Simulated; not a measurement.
# RhCe2In8, PBE: a self-consistent calculation at fixed positions

Program: an electronic-structure code (development build), plane waves with its own PAW datasets. The cell is strained, with displaced atoms. It was generated, and needn't be a real material.

## Input

Lengths are in Å, energies in eV and positions fractional. Keys for the starting density, mixing and convergence are left out.

```yaml
crystal:
  lattice:
    - [4.908935, -0.115514, -0.035908]
    - [-0.115514, 4.54863, -0.150167]
    - [-0.094229, -0.394063, 11.935802]
  atoms:
    - { symbol: Rh, position: [0.981555, 0.059091, 0.006649] }
    - { symbol: Ce, position: [0.037677, 0.978071, 0.312206] }
    - { symbol: Ce, position: [0.998363, 0.006275, 0.703993] }
    - { symbol: In, position: [0.493724, 0.009771, 0.513392] }
    - { symbol: In, position: [0.965492, 0.481955, 0.495776] }
    - { symbol: In, position: [0.49866, 0.963862, 0.142402] }
    - { symbol: In, position: [0.976967, 0.487743, 0.113] }
    - { symbol: In, position: [0.53138, 0.958694, 0.877856] }
    - { symbol: In, position: [0.022324, 0.477212, 0.881651] }
    - { symbol: In, position: [0.545264, 0.497188, 0.306842] }
    - { symbol: In, position: [0.519671, 0.526805, 0.695288] }
kpoints:
  mp_grid: { grid: [4, 4, 2], shift: [0.5, 0.0, 0.5] }
magnetization:
  spin_polarized: false
scf:
  occupations: { method: fermi_dirac }
  lower_state_search: "off"
hamiltonian:
  pseudopotentials: { kind: paw }
  xc: pbe
basis:
  ecutwfc: 420
```

## Result

- Free energy: -64339.1594 eV per cell, -5849.0145 eV per atom (its zero depends on the PAW datasets)
- Energy extrapolated to zero smearing: -64338.9213 eV per cell
- Valence electrons: 145
- k-points at the start of the run: 16
- Spin: not polarised

Electrons near each atom are the smooth valence density's integral over a sphere (radii in Å: Rh 1.40, Ce 1.40, In 1.40). The spheres may overlap, only waves up to 11 Å⁻¹ are summed, and the values aren't ionic charges.

| Atom | Electrons |
|---|---|
| Rh 1 | 16.49 |
| Ce 2 | 9.40 |
| Ce 3 | 9.41 |
| In 4 | 11.47 |
| In 5 | 11.50 |
| In 6 | 11.50 |
| In 7 | 11.80 |
| In 8 | 11.52 |
| In 9 | 11.66 |
| In 10 | 11.52 |
| In 11 | 11.52 |

Long-wave Fourier components of the smooth valence density, as its integral over the cell times exp(-iG·r), in electrons:

| h k l | d, Å | Re | Im |
|---|---|---|---|
| 0 0 1 | 11.915 | 11.0 | -0.29 |
| 0 0 2 | 5.957 | 6.44 | -0.50 |
| 1 0 0 | 4.904 | 9.82 | 7.76 |
| 1 0 -1 | 4.563 | 16.8 | 0.86 |
| 0 1 0 | 4.537 | 7.85 | -1.95 |
| 1 0 1 | 4.507 | 17.4 | 0.24 |
| 0 1 -1 | 4.337 | 12.9 | -2.37 |
| 0 1 1 | 4.149 | 12.3 | -2.59 |
| 0 0 3 | 3.972 | -3.09 | 0.13 |
| 1 0 -2 | 3.819 | 19.2 | -0.41 |
| 1 0 2 | 3.754 | 20.7 | 3.29 |
| 0 1 -2 | 3.731 | 11.8 | -6.03 |
| 0 1 2 | 3.499 | 12.1 | -9.92 |
| 1 -1 0 | 3.416 | -11.3 | 7.30 |

This state isn't known to be the ground state.
